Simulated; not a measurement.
# V2Hf2B2, a composed functional: a self-consistent calculation at fixed positions

Program: an electronic-structure code (development build), plane waves with its own PAW datasets. The cell is a known structure type with other elements put in, at an estimated volume. It was generated, and needn't be a real material.

## Input

Lengths are in Å, energies in eV and positions fractional. Keys for the starting density, mixing and convergence are left out.

```yaml
crystal:
  lattice:
    - [3.56122, 0.0, 0.0]
    - [0.0, 3.56122, 0.0]
    - [0.0, 0.0, 6.950884]
  atoms:
    - { symbol: V, position: [0.0, 0.0, 0.0], spin: 2.0 }
    - { symbol: V, position: [0.5, 0.5, 0.0], spin: -2.0 }
    - { symbol: Hf, position: [0.5, 0.0, 0.64], spin: 0.0 }
    - { symbol: Hf, position: [0.0, 0.5, 0.36], spin: 0.0 }
    - { symbol: B, position: [0.5, 0.0, 0.255], spin: 0.0 }
    - { symbol: B, position: [0.0, 0.5, 0.745], spin: 0.0 }
kpoints:
  mp_grid: { grid: [5, 5, 3], shift: [0, 0, 0] }
magnetization:
  spin_polarized: true
scf:
  occupations: { method: fermi_dirac }
hamiltonian:
  pseudopotentials: { kind: paw }
  xc: { preset: r2scan0, exx: 0.358 }
basis:
  ecutwfc: 500
```

## Result

- Free energy: -37598.2938 eV per cell, -6266.3823 eV per atom (its zero depends on the PAW datasets)
- Energy extrapolated to zero smearing: -37598.2859 eV per cell
- Valence electrons: 84
- k-points at the start of the run: 12
- Spin: collinear
- Total spin moment of the cell: about -0.2 μB

Electrons near each atom are the smooth valence density's integral over a sphere (radii in Å: V 1.40, Hf 1.40, B 1.15). The spheres may overlap, only waves up to 11 Å⁻¹ are summed, and the values aren't ionic charges. The spin moments are the program's own, from other spheres that don't overlap.

| Atom | Electrons | Spin moment, μB |
|---|---|---|
| V 1 | 12.35 | 1.71 |
| V 2 | 12.35 | -1.77 |
| Hf 3 | 23.86 | -0.02 |
| Hf 4 | 23.86 | -0.02 |
| B 5 | 2.70 | 0.00 |
| B 6 | 2.70 | 0.00 |

Long-wave Fourier components of the smooth valence density, as its integral over the cell times exp(-iG·r), in electrons:

| h k l | d, Å | Re | Im |
|---|---|---|---|
| 0 0 1 | 6.951 | -6.86 | 0.00 |
| 0 0 2 | 3.475 | 7.77 | 0.00 |
| 0 1 1 | 3.170 | 0.00 | 24.6 |
| 0 1 -1 | 3.170 | 0.00 | -24.6 |
| 1 0 1 | 3.170 | 0.00 | -24.6 |
| 1 0 -1 | 3.170 | 0.00 | 24.6 |
| 1 1 0 | 2.518 | -18.0 | 0.00 |
| 1 -1 0 | 2.518 | -18.0 | 0.00 |
| 0 1 2 | 2.487 | 0.00 | -29.3 |
| 0 1 -2 | 2.487 | 0.00 | 29.3 |
| 1 0 2 | 2.487 | 0.00 | 29.3 |
| 1 0 -2 | 2.487 | 0.00 | -29.3 |
| 1 1 1 | 2.368 | 31.9 | 0.00 |
| 1 1 -1 | 2.368 | 31.9 | 0.00 |

This state isn't known to be the ground state.
